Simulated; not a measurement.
# Er4Rb2Cd, a composed functional: a self-consistent calculation at fixed positions

Program: an electronic-structure code (development build), plane waves with its own PAW datasets. The cell is a known structure type with other elements put in, at an estimated volume. It was generated, and needn't be a real material.

## Input

Lengths are in Å, energies in eV and positions fractional. Keys for the starting density, mixing and convergence are left out.

```yaml
crystal:
  lattice:
    - [0.0, 5.16389, 0.0]
    - [5.16389, 0.0, 0.0]
    - [2.581945, 2.581945, -8.251998]
  atoms:
    - { symbol: Er, position: [0.1546, 0.1546, 0.6908] }
    - { symbol: Er, position: [0.8454, 0.8454, 0.3092] }
    - { symbol: Rb, position: [0.3551, 0.3551, 0.2898] }
    - { symbol: Rb, position: [0.6449, 0.6449, 0.7102] }
    - { symbol: Er, position: [0.5, 0.0, 0.0] }
    - { symbol: Er, position: [0.0, 0.5, 0.0] }
    - { symbol: Cd, position: [0.0, 0.0, 0.0] }
kpoints:
  mp_grid: { grid: [4, 4, 2], shift: [0.0, 0.0, 0.0] }
magnetization:
  spin_polarized: false
scf:
  occupations: { method: gaussian, width: 0.0381 }
  lower_state_search: standard
hamiltonian:
  pseudopotentials: { kind: paw }
  xc: { exchange: r2scan, correlation: pbesol }
basis:
  ecutwfc: 500
```

## Result

- Free energy: -63268.9167 eV per cell, -9038.4167 eV per atom (its zero depends on the PAW datasets)
- Energy extrapolated to zero smearing: -63268.8729 eV per cell
- Valence electrons: 126
- k-points at the start of the run: 14
- Spin: not polarised

Electrons near each atom are the smooth valence density's integral over a sphere (radii in Å: Er 1.40, Rb 1.40, Cd 1.40). The spheres may overlap, only waves up to 11 Å⁻¹ are summed, and the values aren't ionic charges.

| Atom | Electrons |
|---|---|
| Er 1 | 20.06 |
| Er 2 | 20.06 |
| Rb 3 | 7.55 |
| Rb 4 | 7.55 |
| Er 5 | 20.21 |
| Er 6 | 20.21 |
| Cd 7 | 19.64 |

Long-wave Fourier components of the smooth valence density, as its integral over the cell times exp(-iG·r), in electrons:

| h k l | d, Å | Re | Im |
|---|---|---|---|
| 0 0 1 | 8.252 | 41.2 | 0.00 |
| 0 1 0 | 4.928 | 29.9 | 0.00 |
| 0 1 1 | 4.928 | 29.9 | 0.00 |
| 1 0 0 | 4.928 | 29.9 | 0.00 |
| 1 0 1 | 4.928 | 29.9 | 0.00 |
| 0 0 2 | 4.126 | 15.4 | 0.00 |
| 0 1 2 | 3.765 | -7.03 | 0.00 |
| 0 1 -1 | 3.765 | -7.03 | 0.00 |
| 1 0 2 | 3.765 | -7.03 | 0.00 |
| 1 0 -1 | 3.765 | -7.03 | 0.00 |
| 1 1 1 | 3.651 | 25.1 | 0.00 |
| 1 -1 0 | 3.651 | 25.1 | 0.00 |
| 1 1 0 | 3.339 | -29.8 | 0.00 |
| 1 1 2 | 3.339 | -29.8 | 0.00 |

This state isn't known to be the ground state.
